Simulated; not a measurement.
# P2Sr2Ag2, a composed functional: a self-consistent calculation at fixed positions

Program: an electronic-structure code (development build), plane waves with its own PAW datasets. The cell is a slab in vacuum. It was generated, and needn't be a real material.

## Input

Lengths are in Å, energies in eV and positions fractional. Keys for the starting density, mixing and convergence are left out.

```yaml
crystal:
  lattice:
    - [4.405483, 0.0, 0.0]
    - [2.32316, -3.9625, 0.0]
    - [0.0, 0.0, 22.95588003]
  atoms:
    - { symbol: P, position: [0.575291, 0.742898, 0.62947282] }
    - { symbol: P, position: [0.301642, 0.338396, 0.45603775] }
    - { symbol: Sr, position: [0.90416, 0.0792, 0.53822473] }
    - { symbol: Sr, position: [0.970108, 0.056662, 0.3702755] }
    - { symbol: Ag, position: [0.599378, 0.732092, 0.45492677] }
    - { symbol: Ag, position: [0.189952, 0.395907, 0.6297245] }
kpoints:
  mp_grid: { grid: [5, 5, 1], shift: [0.0, 0.5, 0.0] }
magnetization:
  spin_polarized: false
scf:
  occupations: { method: fermi_dirac }
  lower_state_search: "off"
hamiltonian:
  pseudopotentials: { kind: paw }
  xc: { exchange: b88, correlation: pbe }
efield:
  axis: 3
  dipole_correction: true
  amplitude: 0.004
basis:
  ecutwfc: 420
```

## Result

- Free energy: -23851.7903 eV per cell, -3975.2984 eV per atom (its zero depends on the PAW datasets)
- Energy extrapolated to zero smearing: -23851.7223 eV per cell
- Valence electrons: 68
- k-points at the start of the run: 13
- Spin: not polarised

Electrons near each atom are the smooth valence density's integral over a sphere (radii in Å: P 1.39, Sr 1.40, Ag 1.40). The spheres may overlap, only waves up to 11 Å⁻¹ are summed, and the values aren't ionic charges.

| Atom | Electrons |
|---|---|
| P 1 | 4.33 |
| P 2 | 4.53 |
| Sr 3 | 8.06 |
| Sr 4 | 8.00 |
| Ag 5 | 18.19 |
| Ag 6 | 18.08 |

Long-wave Fourier components of the smooth valence density, as the integral over the cell of the density times exp(-iG·r), in electrons:

| h k l | d, Å | Re | Im |
|---|---|---|---|
| 0 0 1 | 22.956 | -55.4 | 5.93 |
| 0 0 2 | 11.478 | 25.9 | -5.79 |
| 0 0 3 | 7.652 | 2.28 | -2.22 |
| 0 0 4 | 5.739 | -14.8 | 14.0 |
| 0 0 5 | 4.591 | 10.1 | -22.3 |
| 0 1 0 | 3.962 | -4.14 | 1.14 |
| 0 1 1 | 3.905 | 9.28 | -13.7 |
| 0 1 -1 | 3.905 | -4.88 | 7.14 |
| 1 1 0 | 3.900 | -11.1 | -6.04 |
| 1 1 1 | 3.845 | 0.86 | -3.34 |
| 1 1 -1 | 3.845 | 15.8 | 17.0 |
| 0 0 6 | 3.826 | 2.39 | 22.4 |
| 1 0 0 | 3.800 | 0.76 | -1.96 |
| 1 0 1 | 3.749 | 12.1 | 1.58 |

This state isn't known to be the ground state.
